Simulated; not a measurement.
# F6Ga2In2, a composed functional: a self-consistent calculation at fixed positions

Program: an electronic-structure code (development build), plane waves with its own PAW datasets. The cell is a known structure type with other elements put in, then strained and with its atoms displaced. It was generated, and needn't be a real material.

## Input

Lengths are in Å, energies in eV and positions fractional. Keys for the starting density, mixing and convergence are left out.

```yaml
crystal:
  lattice:
    - [1.614, 2.976848, -0.065577]
    - [-1.705415, 3.029627, -0.064854]
    - [-0.002631, -0.273894, 12.610271]
  atoms:
    - { symbol: F, position: [0.344595, 0.323922, 0.088549] }
    - { symbol: F, position: [0.65428, 0.728193, 0.595456] }
    - { symbol: F, position: [0.349015, 0.356756, 0.407946] }
    - { symbol: F, position: [0.647357, 0.689856, 0.915871] }
    - { symbol: F, position: [0.019969, 0.973064, 0.262821] }
    - { symbol: F, position: [0.9862, 0.000718, 0.7427] }
    - { symbol: Ga, position: [0.297744, 0.331974, 0.251417] }
    - { symbol: Ga, position: [0.675984, 0.685049, 0.743299] }
    - { symbol: In, position: [0.000548, 0.979209, 0.998385] }
    - { symbol: In, position: [0.984772, 0.036882, 0.500621] }
kpoints:
  mp_grid: { grid: [6, 6, 2], shift: [0.0, 0.0, 0.5] }
magnetization:
  spin_polarized: false
scf:
  occupations: { method: fermi_dirac, width: 0.0167 }
  lower_state_search: "off"
hamiltonian:
  pseudopotentials: { kind: paw }
  xc: { exchange: { rpw86: 0.85, pbe: 0.15 }, correlation: pbe }
basis:
  ecutwfc: 420
```

## Result

- Free energy: -23775.6631 eV per cell, -2377.5663 eV per atom (its zero depends on the PAW datasets)
- Energy extrapolated to zero smearing: -23775.6622 eV per cell
- Valence electrons: 94
- k-points at the start of the run: 36
- Spin: not polarised

Electrons near each atom are the smooth valence density's integral over a sphere (radii in Å: F 0.96, Ga 1.40, In 1.40). The spheres may overlap, only waves up to 11 Å⁻¹ are summed, and the values aren't ionic charges.

| Atom | Electrons |
|---|---|
| F 1 | 6.77 |
| F 2 | 6.81 |
| F 3 | 6.79 |
| F 4 | 6.77 |
| F 5 | 6.79 |
| F 6 | 6.80 |
| Ga 7 | 12.56 |
| Ga 8 | 12.68 |
| In 9 | 11.61 |
| In 10 | 11.63 |

Long-wave Fourier components of the smooth valence density, as its integral over the cell times exp(-iG·r), in electrons:

| h k l | d, Å | Re | Im |
|---|---|---|---|
| 0 0 1 | 12.601 | -1.17 | 0.14 |
| 0 0 2 | 6.301 | -2.76 | -0.45 |
| 0 0 3 | 4.200 | 5.50 | 0.31 |
| 0 0 4 | 3.150 | 30.7 | 1.32 |
| 1 1 0 | 3.000 | 2.78 | 1.88 |
| 1 1 -1 | 2.947 | -23.4 | 1.76 |
| 0 1 0 | 2.943 | 8.83 | 1.83 |
| 1 1 1 | 2.890 | 22.1 | -0.16 |
| 0 1 -1 | 2.878 | 24.5 | -1.04 |
| 1 0 0 | 2.866 | 6.25 | -0.17 |
| 0 1 1 | 2.853 | -25.8 | 4.29 |
| 1 0 -1 | 2.808 | 25.8 | 0.26 |
| 1 0 1 | 2.782 | -27.0 | -2.19 |
| 1 1 -2 | 2.756 | 11.3 | -2.85 |

This state isn't known to be the ground state.
